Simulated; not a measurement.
# O8P2In2, revPBE: a self-consistent calculation at fixed positions

Program: an electronic-structure code (development build), plane waves with its own PAW datasets. The cell is strained, with displaced atoms. It was generated, and needn't be a real material.

## Input

Lengths are in Å, energies in eV and positions fractional. Keys for the starting density, mixing and convergence are left out.

```yaml
crystal:
  lattice:
    - [2.740507, 3.98504, -0.024056]
    - [2.543727, -3.851999, -0.040125]
    - [0.081822, -0.01385, -6.707538]
  atoms:
    - { symbol: O, position: [0.71508, 0.791987, 0.738191] }
    - { symbol: O, position: [0.273079, 0.215868, 0.257458] }
    - { symbol: O, position: [0.782793, 0.723037, 0.255135] }
    - { symbol: O, position: [0.239758, 0.243521, 0.739941] }
    - { symbol: P, position: [0.364337, 0.624049, 0.746105] }
    - { symbol: P, position: [0.608245, 0.384773, 0.260847] }
    - { symbol: In, position: [0.011413, 0.024965, 0.014235] }
    - { symbol: In, position: [0.993125, 0.009807, 0.510792] }
    - { symbol: O, position: [0.263277, 0.784268, 0.915832] }
    - { symbol: O, position: [0.73659, 0.268767, 0.426458] }
    - { symbol: O, position: [0.742758, 0.260758, 0.069095] }
    - { symbol: O, position: [0.2575, 0.728412, 0.550444] }
kpoints:
  mp_grid: { grid: [4, 4, 3], shift: [0.0, 0.5, 0.0] }
magnetization:
  spin_polarized: false
scf:
  occupations: { method: fermi_dirac }
  lower_state_search: "off"
hamiltonian:
  pseudopotentials: { kind: paw }
  xc: revpbe
basis:
  ecutwfc: 420
```

## Result

- Free energy: -17273.9936 eV per cell, -1439.4995 eV per atom (its zero depends on the PAW datasets)
- Energy extrapolated to zero smearing: -17273.9936 eV per cell
- Valence electrons: 84
- k-points at the start of the run: 24
- Spin: not polarised

Electrons near each atom are the smooth valence density's integral over a sphere (radii in Å: O 0.95, P 1.39, In 1.40). The spheres may overlap, only waves up to 11 Å⁻¹ are summed, and the values aren't ionic charges.

| Atom | Electrons |
|---|---|
| O 1 | 5.93 |
| O 2 | 6.00 |
| O 3 | 6.04 |
| O 4 | 5.89 |
| P 5 | 9.09 |
| P 6 | 10.23 |
| In 7 | 11.74 |
| In 8 | 11.81 |
| O 9 | 5.93 |
| O 10 | 6.03 |
| O 11 | 5.87 |
| O 12 | 5.91 |

Long-wave Fourier components of the smooth valence density, as the integral over the cell of the density times exp(-iG·r), in electrons:

| h k l | d, Å | Re | Im |
|---|---|---|---|
| 0 0 1 | 6.706 | -2.06 | -0.52 |
| 1 0 0 | 4.482 | 13.3 | -0.65 |
| 0 1 0 | 4.278 | 16.1 | -2.20 |
| 1 -1 0 | 3.915 | 16.5 | -0.83 |
| 1 0 1 | 3.758 | 11.9 | -1.48 |
| 1 0 -1 | 3.696 | -11.3 | 0.56 |
| 0 1 1 | 3.644 | -9.45 | 0.61 |
| 0 1 -1 | 3.570 | 12.7 | -3.22 |
| 1 -1 -1 | 3.388 | 9.36 | -0.87 |
| 1 -1 1 | 3.373 | -10.8 | -1.39 |
| 0 0 2 | 3.353 | 5.56 | -1.43 |
| 1 0 2 | 2.708 | 15.9 | -2.60 |
| 0 1 2 | 2.668 | 12.2 | -2.68 |
| 1 0 -2 | 2.662 | 13.7 | 2.28 |

This state isn't known to be the ground state.
